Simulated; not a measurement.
# Ru4Si4Lu4, a composed functional: a self-consistent calculation at fixed positions

Program: an electronic-structure code (development build), plane waves with its own PAW datasets. The cell is a known structure type with other elements put in, at an estimated volume. It was generated, and needn't be a real material.

## Input

Lengths are in Å, energies in eV and positions fractional. Keys for the starting density, mixing and convergence are left out.

```yaml
crystal:
  lattice:
    - [6.764191, 0.0, 0.0]
    - [0.0, 4.192794, 0.0]
    - [0.0, 0.0, 7.191444]
  atoms:
    - { symbol: Ru, position: [0.158, 0.25, 0.562] }
    - { symbol: Ru, position: [0.342, 0.75, 0.062] }
    - { symbol: Ru, position: [0.658, 0.25, 0.938] }
    - { symbol: Ru, position: [0.842, 0.75, 0.438] }
    - { symbol: Si, position: [0.794, 0.25, 0.612] }
    - { symbol: Si, position: [0.706, 0.75, 0.112] }
    - { symbol: Si, position: [0.294, 0.25, 0.888] }
    - { symbol: Si, position: [0.206, 0.75, 0.388] }
    - { symbol: Lu, position: [0.495, 0.25, 0.309] }
    - { symbol: Lu, position: [0.005, 0.75, 0.809] }
    - { symbol: Lu, position: [0.995, 0.25, 0.191] }
    - { symbol: Lu, position: [0.505, 0.75, 0.691] }
kpoints:
  mp_grid: { grid: [3, 4, 3], shift: [0.0, 0.0, 0.5] }
magnetization:
  spin_polarized: false
scf:
  occupations: { method: fermi_dirac, width: 0.0335 }
  lower_state_search: "off"
hamiltonian:
  pseudopotentials: { kind: paw }
  xc: { exchange: rpbe, correlation: lda }
basis:
  ecutwfc: 420
```

## Result

- Free energy: -85670.4553 eV per cell, -7139.2046 eV per atom (its zero depends on the PAW datasets)
- Energy extrapolated to zero smearing: -85670.4424 eV per cell
- Valence electrons: 180
- k-points at the start of the run: 12
- Spin: not polarised

Electrons near each atom are the smooth valence density's integral over a sphere (radii in Å: Ru 1.40, Si 1.40, Lu 1.40). The spheres may overlap, only waves up to 11 Å⁻¹ are summed, and the values aren't ionic charges.

| Atom | Electrons |
|---|---|
| Ru 1 | 15.43 |
| Ru 2 | 15.43 |
| Ru 3 | 15.43 |
| Ru 4 | 15.43 |
| Si 5 | 3.78 |
| Si 6 | 3.78 |
| Si 7 | 3.78 |
| Si 8 | 3.78 |
| Lu 9 | 23.04 |
| Lu 10 | 23.04 |
| Lu 11 | 23.04 |
| Lu 12 | 23.04 |

Long-wave Fourier components of the smooth valence density, as its integral over the cell times exp(-iG·r), in electrons:

| h k l | d, Å | Re | Im |
|---|---|---|---|
| 1 0 1 | 4.927 | 1.99 | 0.00 |
| 1 0 -1 | 4.927 | 1.99 | 0.00 |
| 0 1 1 | 3.622 | -49.1 | 0.00 |
| 0 1 -1 | 3.622 | 49.1 | 0.00 |
| 0 0 2 | 3.596 | -22.8 | 0.00 |
| 2 0 0 | 3.382 | 50.6 | 0.00 |
| 1 1 1 | 3.193 | 28.9 | 0.00 |
| 1 1 -1 | 3.193 | 28.9 | 0.00 |
| 1 -1 1 | 3.193 | -28.9 | 0.00 |
| 1 -1 -1 | 3.193 | -28.9 | 0.00 |
| 1 0 2 | 3.175 | -17.6 | 0.00 |
| 1 0 -2 | 3.175 | 17.6 | 0.00 |
| 2 0 1 | 3.061 | 16.2 | 0.00 |
| 2 0 -1 | 3.061 | -16.2 | 0.00 |

This state isn't known to be the ground state.
